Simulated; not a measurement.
# Zn4Rh4, PBE: a self-consistent calculation at fixed positions

Program: an electronic-structure code (development build), plane waves with its own PAW datasets. The cell is a slab in vacuum. It was generated, and needn't be a real material.

## Input

Lengths are in Å, energies in eV and positions fractional. Keys for the starting density, mixing and convergence are left out.

```yaml
crystal:
  lattice:
    - [3.316542, 0.0, 0.0]
    - [0.006848, -4.06685, 0.0]
    - [0.0, 0.0, 16.253415]
  atoms:
    - { symbol: Zn, position: [0.505773, 0.509548, 0.188072] }
    - { symbol: Zn, position: [0.507691, 0.490875, 0.439584] }
    - { symbol: Zn, position: [0.502931, 0.002388, 0.060944] }
    - { symbol: Zn, position: [0.518443, 0.002684, 0.315281] }
    - { symbol: Rh, position: [0.973411, 0.001674, 0.191407] }
    - { symbol: Rh, position: [0.021896, 0.001376, 0.440556] }
    - { symbol: Rh, position: [0.999112, 0.494253, 0.062284] }
    - { symbol: Rh, position: [0.008435, 0.486243, 0.314996] }
kpoints:
  mp_grid: { grid: [5, 5, 1], shift: [0.0, 0.5, 0.0] }
magnetization:
  spin_polarized: false
scf:
  occupations: { method: fermi_dirac }
  lower_state_search: "off"
hamiltonian:
  pseudopotentials: { kind: paw }
  xc: pbe
basis:
  ecutwfc: 420
```

## Result

- Free energy: -38887.6550 eV per cell, -4860.9569 eV per atom (its zero depends on the PAW datasets)
- Energy extrapolated to zero smearing: -38887.5371 eV per cell
- Valence electrons: 116
- k-points at the start of the run: 13
- Spin: not polarised

Electrons near each atom are the smooth valence density's integral over a sphere (radii in Å: Zn 1.40, Rh 1.40). The spheres may overlap, only waves up to 11 Å⁻¹ are summed, and the values aren't ionic charges.

| Atom | Electrons |
|---|---|
| Zn 1 | 11.57 |
| Zn 2 | 11.38 |
| Zn 3 | 11.32 |
| Zn 4 | 11.62 |
| Rh 5 | 16.30 |
| Rh 6 | 16.15 |
| Rh 7 | 16.13 |
| Rh 8 | 16.33 |

Long-wave Fourier components of the smooth valence density, as its integral over the cell times exp(-iG·r), in electrons:

| h k l | d, Å | Re | Im |
|---|---|---|---|
| 0 0 1 | 16.253 | -0.98 | -73.9 |
| 0 0 2 | 8.127 | 0.82 | 0.78 |
| 0 0 3 | 5.418 | 0.13 | -26.7 |
| 0 1 0 | 4.067 | 0.09 | -2.15 |
| 0 0 4 | 4.063 | 1.70 | -0.05 |
| 0 1 1 | 3.945 | -5.13 | 0.73 |
| 0 1 -1 | 3.945 | -2.64 | 0.74 |
| 0 1 2 | 3.637 | 1.04 | 0.04 |
| 0 1 -2 | 3.637 | -1.41 | -0.76 |
| 1 0 0 | 3.317 | 10.5 | 1.76 |
| 0 1 3 | 3.252 | -7.39 | -0.44 |
| 0 1 -3 | 3.252 | -5.74 | -2.38 |
| 0 0 5 | 3.251 | 0.12 | -22.7 |
| 1 0 1 | 3.250 | 1.83 | -4.88 |

This state isn't known to be the ground state.
